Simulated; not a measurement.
# Y2Ca4, a composed functional: a self-consistent calculation at fixed positions

Program: an electronic-structure code (development build), plane waves with its own PAW datasets. The cell is a known structure type with other elements put in, then strained and with its atoms displaced. It was generated, and needn't be a real material.

## Input

Lengths are in Å, energies in eV and positions fractional. Keys for the starting density, mixing and convergence are left out.

```yaml
crystal:
  lattice:
    - [-0.063541, 4.084649, 4.064281]
    - [4.028054, 0.008246, 3.992495]
    - [4.076628, 4.061438, -0.040329]
  atoms:
    - { symbol: "Y", position: [0.997256, 0.997146, 0.014325] }
    - { symbol: "Y", position: [0.252313, 0.254102, 0.248339] }
    - { symbol: Ca, position: [0.621937, 0.624956, 0.616535] }
    - { symbol: Ca, position: [0.115924, 0.622955, 0.636721] }
    - { symbol: Ca, position: [0.610968, 0.628171, 0.134264] }
    - { symbol: Ca, position: [0.629655, 0.114226, 0.640792] }
kpoints:
  mp_grid: { grid: [4, 4, 4], shift: [0.0, 0.0, 0.0] }
magnetization:
  spin_polarized: false
scf:
  occupations: { method: tetrahedron }
  lower_state_search: "off"
hamiltonian:
  pseudopotentials: { kind: paw }
  xc: { exchange: { pbe: 0.41, slater: 0.59 }, correlation: lyp }
basis:
  ecutwfc: 420
```

## Result

- Free energy: -14632.0342 eV per cell, -2438.6724 eV per atom (its zero depends on the PAW datasets)
- Valence electrons: 62
- k-points at the start of the run: 36
- Spin: not polarised

Electrons near each atom are the smooth valence density's integral over a sphere (radii in Å: Y 1.40, Ca 1.40). The spheres may overlap, only waves up to 11 Å⁻¹ are summed, and the values aren't ionic charges.

| Atom | Electrons |
|---|---|
| Y 1 | 9.07 |
| Y 2 | 9.07 |
| Ca 3 | 8.96 |
| Ca 4 | 8.94 |
| Ca 5 | 8.96 |
| Ca 6 | 8.96 |

Long-wave Fourier components of the smooth valence density, as its integral over the cell times exp(-iG·r), in electrons:

| h k l | d, Å | Re | Im |
|---|---|---|---|
| 1 0 0 | 4.757 | -3.15 | 2.95 |
| 0 0 1 | 4.721 | -2.51 | 2.51 |
| 1 1 1 | 4.659 | -3.40 | -2.67 |
| 0 1 0 | 4.646 | -2.73 | 3.48 |
| 0 1 1 | 4.083 | 0.71 | -0.40 |
| 1 0 1 | 4.069 | -0.51 | -0.41 |
| 1 1 0 | 4.047 | -0.15 | 0.52 |
| 1 0 -1 | 2.915 | 10.2 | -0.86 |
| 1 -1 0 | 2.887 | 10.1 | 1.01 |
| 2 1 1 | 2.881 | 10.0 | -1.13 |
| 1 1 2 | 2.877 | 9.95 | -2.47 |
| 0 1 -1 | 2.858 | 9.98 | -0.54 |
| 1 2 1 | 2.836 | 9.89 | -0.88 |
| 1 -1 -1 | 2.482 | 9.55 | 12.0 |

This state isn't known to be the ground state.
